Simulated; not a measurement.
# Hf2Ru2, a composed functional: a self-consistent calculation at fixed positions

Program: an electronic-structure code (development build), plane waves with its own PAW datasets. The cell is a crystal's, with a point defect. It was generated, and needn't be a real material.

## Input

Lengths are in Å, energies in eV and positions fractional. Keys for the starting density, mixing and convergence are left out.

```yaml
crystal:
  lattice:
    - [6.612998, -0.079921, 0.046649]
    - [-0.03996, 3.225114, -0.044653]
    - [0.023324, -0.044653, 3.158607]
  atoms:
    - { symbol: Hf, position: [0.260432, 0.494643, 0.502596] }
    - { symbol: Ru, position: [0.752329, 0.519924, 0.498659], spin: 2.0 }
    - { symbol: Hf, position: [0.995858, 0.98599, 0.007213] }
    - { symbol: Ru, position: [0.482949, 0.982473, 0.995942], spin: 2.0 }
kpoints:
  mp_grid: { grid: [3, 6, 6], shift: [0.5, 0.5, 0.0] }
magnetization:
  spin_polarized: true
scf:
  occupations: { method: fermi_dirac, width: 0.0132 }
hamiltonian:
  pseudopotentials: { kind: paw }
  xc: { exchange: { rpbe: 0.87, rpw86: 0.13 }, correlation: pbe }
basis:
  ecutwfc: 420
```

## Result

- Free energy: -43264.0264 eV per cell, -10816.0066 eV per atom (its zero depends on the PAW datasets)
- Energy extrapolated to zero smearing: -43264.0249 eV per cell
- Valence electrons: 84
- k-points at the start of the run: 54
- Spin: collinear
- Total spin moment of the cell: about 0.2 μB

Electrons near each atom are the smooth valence density's integral over a sphere (radii in Å: Hf 1.40, Ru 1.40). The spheres may overlap, only waves up to 11 Å⁻¹ are summed, and the values aren't ionic charges. The spin moments are the program's own, from other spheres that don't overlap.

| Atom | Electrons | Spin moment, μB |
|---|---|---|
| Hf 1 | 24.45 | 0.01 |
| Ru 2 | 15.10 | 0.09 |
| Hf 3 | 24.36 | 0.00 |
| Ru 4 | 15.18 | 0.06 |

Long-wave Fourier components of the smooth valence density, as its integral over the cell times exp(-iG·r), in electrons:

| h k l | d, Å | Re | Im |
|---|---|---|---|
| 1 0 0 | 6.611 | 8.08 | -10.2 |
| 2 0 0 | 3.305 | -0.14 | 6.07 |
| 0 1 0 | 3.224 | -0.05 | 3.44 |
| 0 0 1 | 3.158 | -0.02 | -0.35 |
| 1 -1 0 | 2.925 | 10.4 | 6.60 |
| 1 1 0 | 2.870 | 6.95 | 7.62 |
| 1 0 1 | 2.865 | 9.01 | 6.00 |
| 1 0 -1 | 2.834 | 8.17 | 8.01 |
| 2 -1 0 | 2.336 | 42.9 | -1.40 |
| 2 0 1 | 2.299 | 42.0 | -0.43 |
| 0 1 -1 | 2.288 | 41.9 | 2.21 |
| 2 1 0 | 2.280 | 41.3 | 1.75 |
| 2 0 -1 | 2.268 | 41.4 | 0.80 |
| 0 1 1 | 2.225 | 40.6 | 0.94 |

This state isn't known to be the ground state.
